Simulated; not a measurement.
# Pd2H8Cs4, r2SCAN: a self-consistent calculation at fixed positions

Program: an electronic-structure code (development build), plane waves with its own PAW datasets. The cell is a known structure type with other elements put in, at an estimated volume. It was generated, and needn't be a real material.

## Input

Lengths are in Å, energies in eV and positions fractional. Keys for the starting density, mixing and convergence are left out.

```yaml
crystal:
  lattice:
    - [6.029649, 0.0, 0.0]
    - [0.0, 6.029649, 0.0]
    - [0.0, 0.0, 8.790435]
  atoms:
    - { symbol: Pd, position: [0.0, 0.0, 0.0] }
    - { symbol: Pd, position: [0.5, 0.5, 0.5] }
    - { symbol: H, position: [0.2023, 0.2023, 0.0] }
    - { symbol: H, position: [0.2977, 0.7023, 0.5] }
    - { symbol: H, position: [0.7977, 0.7977, 0.0] }
    - { symbol: H, position: [0.7023, 0.2977, 0.5] }
    - { symbol: H, position: [0.0, 0.0, 0.1971] }
    - { symbol: H, position: [0.5, 0.5, 0.6971] }
    - { symbol: H, position: [0.5, 0.5, 0.3029] }
    - { symbol: H, position: [0.0, 0.0, 0.8029] }
    - { symbol: Cs, position: [0.0, 0.5, 0.25] }
    - { symbol: Cs, position: [0.0, 0.5, 0.75] }
    - { symbol: Cs, position: [0.5, 0.0, 0.25] }
    - { symbol: Cs, position: [0.5, 0.0, 0.75] }
kpoints:
  mp_grid: { grid: [3, 3, 2], shift: [0.0, 0.0, 0.5] }
magnetization:
  spin_polarized: false
scf:
  occupations: { method: fermi_dirac }
  lower_state_search: "off"
hamiltonian:
  pseudopotentials: { kind: paw }
  xc: r2scan
basis:
  ecutwfc: 500
```

## Result

- Free energy: -36847.2951 eV per cell, -2631.9496 eV per atom (its zero depends on the PAW datasets)
- Energy extrapolated to zero smearing: -36847.2951 eV per cell
- Valence electrons: 80
- k-points at the start of the run: 3
- Spin: not polarised

Electrons near each atom are the smooth valence density's integral over a sphere (radii in Å: Pd 1.40, H 0.66, Cs 1.40). The spheres may overlap, only waves up to 11 Å⁻¹ are summed, and the values aren't ionic charges.

| Atom | Electrons |
|---|---|
| Pd 1 | 17.50 |
| Pd 2 | 17.50 |
| H 3 | 0.66 |
| H 4 | 0.66 |
| H 5 | 0.66 |
| H 6 | 0.66 |
| H 7 | 0.66 |
| H 8 | 0.66 |
| H 9 | 0.66 |
| H 10 | 0.66 |
| Cs 11 | 6.69 |
| Cs 12 | 6.69 |
| Cs 13 | 6.69 |
| Cs 14 | 6.69 |

Long-wave Fourier components of the smooth valence density, as the integral over the cell of the density times exp(-iG·r), in electrons:

| h k l | d, Å | Re | Im |
|---|---|---|---|
| 0 1 1 | 4.972 | 33.0 | 0.00 |
| 0 1 -1 | 4.972 | 33.0 | 0.00 |
| 1 0 1 | 4.972 | 33.0 | 0.00 |
| 1 0 -1 | 4.972 | 33.0 | 0.00 |
| 0 0 2 | 4.395 | 9.08 | 0.00 |
| 1 1 0 | 4.264 | 12.7 | 0.00 |
| 1 -1 0 | 4.264 | 12.7 | 0.00 |
| 1 1 1 | 3.836 | -3.28 | 0.00 |
| 1 1 -1 | 3.836 | -3.28 | 0.00 |
| 1 -1 1 | 3.836 | 3.28 | 0.00 |
| 1 -1 -1 | 3.836 | 3.28 | 0.00 |
| 1 1 2 | 3.060 | 33.9 | 0.00 |
| 1 1 -2 | 3.060 | 33.9 | 0.00 |
| 1 -1 2 | 3.060 | 33.9 | 0.00 |

This state isn't known to be the ground state.
